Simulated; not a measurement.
# Rb2B4Li, r2SCAN: a self-consistent calculation at fixed positions

Program: an electronic-structure code (development build), plane waves with its own PAW datasets. The cell is a known structure type with other elements put in, at an estimated volume. It was generated, and needn't be a real material.

## Input

Lengths are in Å, energies in eV and positions fractional. Keys for the starting density, mixing and convergence are left out.

```yaml
crystal:
  lattice:
    - [0.0, 4.30323, 0.0]
    - [4.30323, 0.0, 0.0]
    - [2.151615, 2.151615, -7.094264]
  atoms:
    - { symbol: Rb, position: [0.3496, 0.3496, 0.3008] }
    - { symbol: Rb, position: [0.6504, 0.6504, 0.6992] }
    - { symbol: B, position: [0.1548, 0.1548, 0.6904] }
    - { symbol: B, position: [0.8452, 0.8452, 0.3096] }
    - { symbol: Li, position: [0.0, 0.0, 0.0] }
    - { symbol: B, position: [0.5, 0.0, 0.0] }
    - { symbol: B, position: [0.0, 0.5, 0.0] }
kpoints:
  mp_grid: { grid: [5, 5, 3], shift: [0.0, 0.0, 0.5] }
magnetization:
  spin_polarized: false
scf:
  occupations: { method: methfessel_paxton, width: 0.0506 }
  lower_state_search: "off"
hamiltonian:
  pseudopotentials: { kind: paw }
  xc: r2scan
basis:
  ecutwfc: 500
```

## Result

- Free energy: -7372.0710 eV per cell, -1053.1530 eV per atom (its zero depends on the PAW datasets)
- Energy extrapolated to zero smearing: -7372.0711 eV per cell
- Valence electrons: 33
- k-points at the start of the run: 24
- Spin: not polarised

Electrons near each atom are the smooth valence density's integral over a sphere (radii in Å: Rb 1.40, B 1.15, Li 1.40). The spheres may overlap, only waves up to 11 Å⁻¹ are summed, and the values aren't ionic charges.

| Atom | Electrons |
|---|---|
| Rb 1 | 7.58 |
| Rb 2 | 7.58 |
| B 3 | 2.11 |
| B 4 | 2.11 |
| Li 5 | 3.61 |
| B 6 | 2.13 |
| B 7 | 2.13 |

Long-wave Fourier components of the smooth valence density, as its integral over the cell times exp(-iG·r), in electrons:

| h k l | d, Å | Re | Im |
|---|---|---|---|
| 0 0 1 | 7.094 | 1.30 | 0.00 |
| 0 1 0 | 4.118 | -2.30 | 0.00 |
| 0 1 1 | 4.118 | -2.30 | 0.00 |
| 1 0 0 | 4.118 | -2.30 | 0.00 |
| 1 0 1 | 4.118 | -2.30 | 0.00 |
| 0 0 2 | 3.547 | -5.11 | 0.00 |
| 0 1 2 | 3.183 | 7.91 | 0.00 |
| 0 1 -1 | 3.183 | 7.91 | 0.00 |
| 1 0 2 | 3.183 | 7.91 | 0.00 |
| 1 0 -1 | 3.183 | 7.91 | 0.00 |
| 1 1 1 | 3.043 | 10.5 | 0.00 |
| 1 -1 0 | 3.043 | 10.5 | 0.00 |
| 1 1 0 | 2.796 | -3.58 | 0.00 |
| 1 1 2 | 2.796 | -3.59 | 0.00 |

This state isn't known to be the ground state.
